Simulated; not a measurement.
# PrPt2, PBE +U: a self-consistent calculation at fixed positions

Program: an electronic-structure code (development build), plane waves with its own PAW datasets. The cell is a known structure type with other elements put in, at an estimated volume. It was generated, and needn't be a real material.

## Input

Lengths are in Å, energies in eV and positions fractional. Keys for the starting density, mixing and convergence are left out.

```yaml
crystal:
  lattice:
    - [0.0, 3.199226, 3.199226]
    - [3.199226, 0.0, 3.199226]
    - [3.199226, 3.199226, 0.0]
  symmetry: { detect: false, time_reversal: true }
  atoms:
    - { symbol: Pr, position: [0.0, 0.0, 0.0] }
    - { symbol: Pt, position: [0.25, 0.25, 0.25] }
    - { symbol: Pt, position: [0.75, 0.75, 0.75] }
kpoints:
  mp_grid: { grid: [5, 5, 5], shift: [0.0, 0.0, 0.0] }
magnetization:
  spin_polarized: false
scf:
  occupations: { method: fermi_dirac }
hamiltonian:
  pseudopotentials: { kind: paw }
  xc: pbe
  hubbard: { projectors: atomic, sites: [{ species: Pr, l: f, u_eff: 4.71 }] }
basis:
  ecutwfc: 420
```

## Result

- Free energy: -31979.0365 eV per cell, -10659.6788 eV per atom (its zero depends on the PAW datasets)
- Energy extrapolated to zero smearing: -31979.0145 eV per cell
- Valence electrons: 49
- k-points at the start of the run: 63
- Spin: not polarised

Electrons near each atom are the smooth valence density's integral over a sphere (radii in Å: Pr 1.40, Pt 1.40). The spheres may overlap, only waves up to 11 Å⁻¹ are summed, and the values aren't ionic charges.

| Atom | Electrons |
|---|---|
| Pr 1 | 10.77 |
| Pt 2 | 17.02 |
| Pt 3 | 17.02 |

Eigenvalues of the Hubbard occupation matrices (for one spin):

- Pr 1 4f: 0.02 0.02 0.02 0.02 0.02 0.05 0.96

Long-wave Fourier components of the smooth valence density, as its integral over the cell times exp(-iG·r), in electrons:

| h k l | d, Å | Re | Im |
|---|---|---|---|
| 0 1 0 | 3.694 | 7.18 | 0.00 |
| 1 0 0 | 3.694 | 7.18 | 0.00 |
| 1 1 1 | 3.694 | 7.20 | 0.00 |
| 0 0 1 | 3.694 | 7.18 | 0.00 |
| 0 1 1 | 3.199 | -16.9 | 0.00 |
| 1 0 1 | 3.199 | -16.9 | 0.00 |
| 1 1 0 | 3.199 | -16.9 | 0.00 |
| 1 2 1 | 2.262 | 18.9 | 0.00 |
| 2 1 1 | 2.262 | 18.9 | 0.00 |
| 0 1 -1 | 2.262 | 18.9 | 0.00 |
| 1 0 -1 | 2.262 | 18.9 | 0.00 |
| 1 1 2 | 2.262 | 18.9 | 0.00 |
| 1 -1 0 | 2.262 | 18.9 | 0.00 |
| 0 2 1 | 1.929 | 2.02 | 0.00 |

This state isn't known to be the ground state.
